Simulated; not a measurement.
# Cl2H2Ca2, HSE06: a self-consistent calculation at fixed positions

Program: an electronic-structure code (development build), plane waves with its own PAW datasets. The cell is strained, with displaced atoms. It was generated, and needn't be a real material.

## Input

Lengths are in Å, energies in eV and positions fractional. Keys for the starting density, mixing and convergence are left out.

```yaml
crystal:
  lattice:
    - [3.945074, 0.043566, -0.032529]
    - [0.043566, 3.950759, 0.042922]
    - [-0.057856, 0.076342, 7.014303]
  atoms:
    - { symbol: Cl, position: [0.26238, 0.249608, 0.650357] }
    - { symbol: Cl, position: [0.746786, 0.746146, 0.353561] }
    - { symbol: H, position: [0.750792, 0.247422, 0.006534] }
    - { symbol: H, position: [0.247308, 0.757865, 0.997615] }
    - { symbol: Ca, position: [0.239803, 0.267206, 0.206314] }
    - { symbol: Ca, position: [0.741155, 0.74406, 0.800938] }
kpoints:
  mp_grid: { grid: [3, 3, 2], shift: [0, 0, 0] }
magnetization:
  spin_polarized: false
scf:
  occupations: { method: fermi_dirac }
hamiltonian:
  pseudopotentials: { kind: paw }
  xc: hse06
basis:
  ecutwfc: 420
```

## Result

The hybrid ran on the mesh above. Its free energy and density were then corrected to a 5×5×3 mesh, by adding the change that a PBE run showed between the two meshes.

- Free energy: -5836.7036 eV per cell, -972.7839 eV per atom (its zero depends on the PAW datasets)
- Valence electrons: 36
- k-points at the start of the run: 10
- Spin: not polarised

Electrons near each atom are the smooth valence density's integral over a sphere (radii in Å: Cl 1.28, H 0.66, Ca 1.40). The spheres may overlap, only waves up to 11 Å⁻¹ are summed, and the values aren't ionic charges.

| Atom | Electrons |
|---|---|
| Cl 1 | 6.26 |
| Cl 2 | 6.26 |
| H 3 | 0.65 |
| H 4 | 0.65 |
| Ca 5 | 8.30 |
| Ca 6 | 8.30 |

Long-wave Fourier components of the smooth valence density, as its integral over the cell times exp(-iG·r), in electrons:

| h k l | d, Å | Re | Im |
|---|---|---|---|
| 0 0 1 | 7.012 | -0.30 | -0.05 |
| 0 1 0 | 3.949 | -1.04 | 0.03 |
| 1 0 0 | 3.944 | -0.40 | 0.02 |
| 0 0 2 | 3.506 | -11.0 | 0.48 |
| 0 1 1 | 3.474 | -5.19 | 0.72 |
| 1 0 -1 | 3.463 | 5.23 | 1.10 |
| 1 0 1 | 3.413 | -4.68 | -0.73 |
| 0 1 -1 | 3.409 | 4.88 | -0.32 |
| 1 1 0 | 2.822 | -15.5 | -0.17 |
| 1 -1 0 | 2.760 | 15.0 | 0.69 |
| 0 1 2 | 2.651 | -10.6 | 0.46 |
| 1 0 -2 | 2.643 | 11.1 | 0.55 |
| 1 1 1 | 2.622 | 2.30 | -0.12 |
| 1 1 -1 | 2.615 | 1.54 | -0.18 |

This state isn't known to be the ground state.
